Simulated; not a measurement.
# Na4Ag2As2, PBE: a self-consistent calculation at fixed positions

Program: an electronic-structure code (development build), plane waves with its own PAW datasets. The cell is disordered. It was generated, and needn't be a real material.

## Input

Lengths are in Å, energies in eV and positions fractional. Keys for the starting density, mixing and convergence are left out.

```yaml
crystal:
  lattice:
    - [6.305293, 0.009928, 0.662172]
    - [-0.589788, 6.324445, 0.367331]
    - [-1.385935, 0.861054, 4.890818]
  atoms:
    - { symbol: Na, position: [0.370264, 0.017603, 0.787262] }
    - { symbol: Na, position: [0.415671, 0.524157, 0.656103] }
    - { symbol: Na, position: [0.088912, 0.822531, 0.235694] }
    - { symbol: Na, position: [0.054285, 0.325187, 0.006319] }
    - { symbol: Ag, position: [0.854798, 0.747807, 0.706904] }
    - { symbol: Ag, position: [0.640639, 0.624979, 0.171653] }
    - { symbol: As, position: [0.544216, 0.970445, 0.33987] }
    - { symbol: As, position: [0.784964, 0.257786, 0.528278] }
kpoints:
  mp_grid: { grid: [3, 3, 4], shift: [0.5, 0.5, 0.5] }
magnetization:
  spin_polarized: false
scf:
  occupations: { method: fermi_dirac }
  lower_state_search: "off"
hamiltonian:
  pseudopotentials: { kind: paw }
  xc: pbe
basis:
  ecutwfc: 420
```

## Result

- Free energy: -30839.1588 eV per cell, -3854.8948 eV per atom (its zero depends on the PAW datasets)
- Energy extrapolated to zero smearing: -30839.1179 eV per cell
- Valence electrons: 104
- k-points at the start of the run: 18
- Spin: not polarised

Electrons near each atom are the smooth valence density's integral over a sphere (radii in Å: Na 1.40, Ag 1.40, As 1.40). The spheres may overlap, only waves up to 11 Å⁻¹ are summed, and the values aren't ionic charges.

| Atom | Electrons |
|---|---|
| Na 1 | 8.32 |
| Na 2 | 8.30 |
| Na 3 | 8.30 |
| Na 4 | 8.26 |
| Ag 5 | 17.99 |
| Ag 6 | 18.02 |
| As 7 | 14.01 |
| As 8 | 13.86 |

Long-wave Fourier components of the smooth valence density, as the integral over the cell of the density times exp(-iG·r), in electrons:

| h k l | d, Å | Re | Im |
|---|---|---|---|
| 1 0 0 | 6.243 | -8.49 | 26.8 |
| 0 1 0 | 6.161 | 0.22 | 18.6 |
| 0 0 1 | 4.939 | -10.1 | -1.15 |
| 1 -1 0 | 4.488 | 3.94 | -5.06 |
| 0 1 1 | 4.392 | -3.18 | 2.08 |
| 1 1 0 | 4.289 | -12.0 | -11.5 |
| 1 0 -1 | 4.197 | 2.69 | -23.8 |
| 1 -1 -1 | 3.915 | 8.95 | -6.46 |
| 1 0 1 | 3.615 | 9.94 | -2.20 |
| 0 1 -1 | 3.475 | -12.0 | 6.85 |
| 1 1 1 | 3.338 | -24.2 | -16.7 |
| 1 1 -1 | 3.147 | 0.96 | -8.92 |
| 2 0 0 | 3.122 | 4.95 | 1.11 |
| 0 2 0 | 3.081 | -8.65 | -1.23 |

This state isn't known to be the ground state.
